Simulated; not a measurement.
# H4K2N2, a composed functional: a self-consistent calculation at fixed positions

Program: an electronic-structure code (development build), plane waves with its own PAW datasets. The cell matches entry 1537494 of the Crystallography Open Database, at 1.044 times its volume per atom.

## Input

Lengths are in Å, energies in eV and positions fractional. Keys for the starting density, mixing and convergence are left out.

```yaml
crystal:
  lattice:
    - [4.65184272, 0.0, 0.0]
    - [0.0, 3.96005102, 0.0]
    - [-0.63789889, 0.0, 6.28002824]
  atoms:
    - { symbol: H, position: [0.29, 0.04, 0.88] }
    - { symbol: H, position: [0.71, 0.54, 0.12] }
    - { symbol: H, position: [0.71, 0.96, 0.12] }
    - { symbol: H, position: [0.29, 0.46, 0.88] }
    - { symbol: K, position: [0.228, 0.25, 0.295] }
    - { symbol: K, position: [0.772, 0.75, 0.705] }
    - { symbol: "N", position: [0.289, 0.25, 0.778] }
    - { symbol: "N", position: [0.711, 0.75, 0.222] }
kpoints:
  mp_grid: { grid: [4, 5, 3], shift: [0.5, 0.0, 0.5] }
magnetization:
  spin_polarized: false
scf:
  occupations: { method: gaussian, width: 0.0488 }
  lower_state_search: "off"
hamiltonian:
  pseudopotentials: { kind: paw }
  xc: { exchange: { b88: 0.57, rpw86: 0.43 }, correlation: pbesol }
basis:
  ecutwfc: 420
```

## Result

- Free energy: -3944.8631 eV per cell, -493.1079 eV per atom (its zero depends on the PAW datasets)
- Energy extrapolated to zero smearing: -3944.8631 eV per cell
- Valence electrons: 32
- k-points at the start of the run: 18
- Spin: not polarised

Electrons near each atom are the smooth valence density's integral over a sphere (radii in Å: H 0.66, K 1.40, N 1.02). The spheres may overlap, only waves up to 11 Å⁻¹ are summed, and the values aren't ionic charges.

| Atom | Electrons |
|---|---|
| H 1 | 0.92 |
| H 2 | 0.92 |
| H 3 | 0.92 |
| H 4 | 0.92 |
| K 5 | 7.83 |
| K 6 | 7.83 |
| N 7 | 5.11 |
| N 8 | 5.11 |

Long-wave Fourier components of the smooth valence density, as its integral over the cell times exp(-iG·r), in electrons:

| h k l | d, Å | Re | Im |
|---|---|---|---|
| 0 0 1 | 6.280 | -0.10 | 0.00 |
| 1 0 0 | 4.628 | -1.07 | 0.00 |
| 1 0 -1 | 3.920 | 0.55 | 0.00 |
| 1 0 1 | 3.558 | -3.00 | 0.00 |
| 0 1 1 | 3.350 | -2.36 | 0.00 |
| 0 1 -1 | 3.350 | 2.36 | 0.00 |
| 0 0 2 | 3.140 | -15.8 | 0.00 |
| 1 1 0 | 3.009 | -17.6 | 0.00 |
| 1 -1 0 | 3.009 | 17.6 | 0.00 |
| 1 1 -1 | 2.786 | 4.09 | 0.00 |
| 1 -1 -1 | 2.786 | -4.09 | 0.00 |
| 1 0 -2 | 2.730 | -8.64 | 0.00 |
| 1 1 1 | 2.647 | -1.66 | 0.00 |
| 1 -1 1 | 2.647 | 1.66 | 0.00 |

This state isn't known to be the ground state.
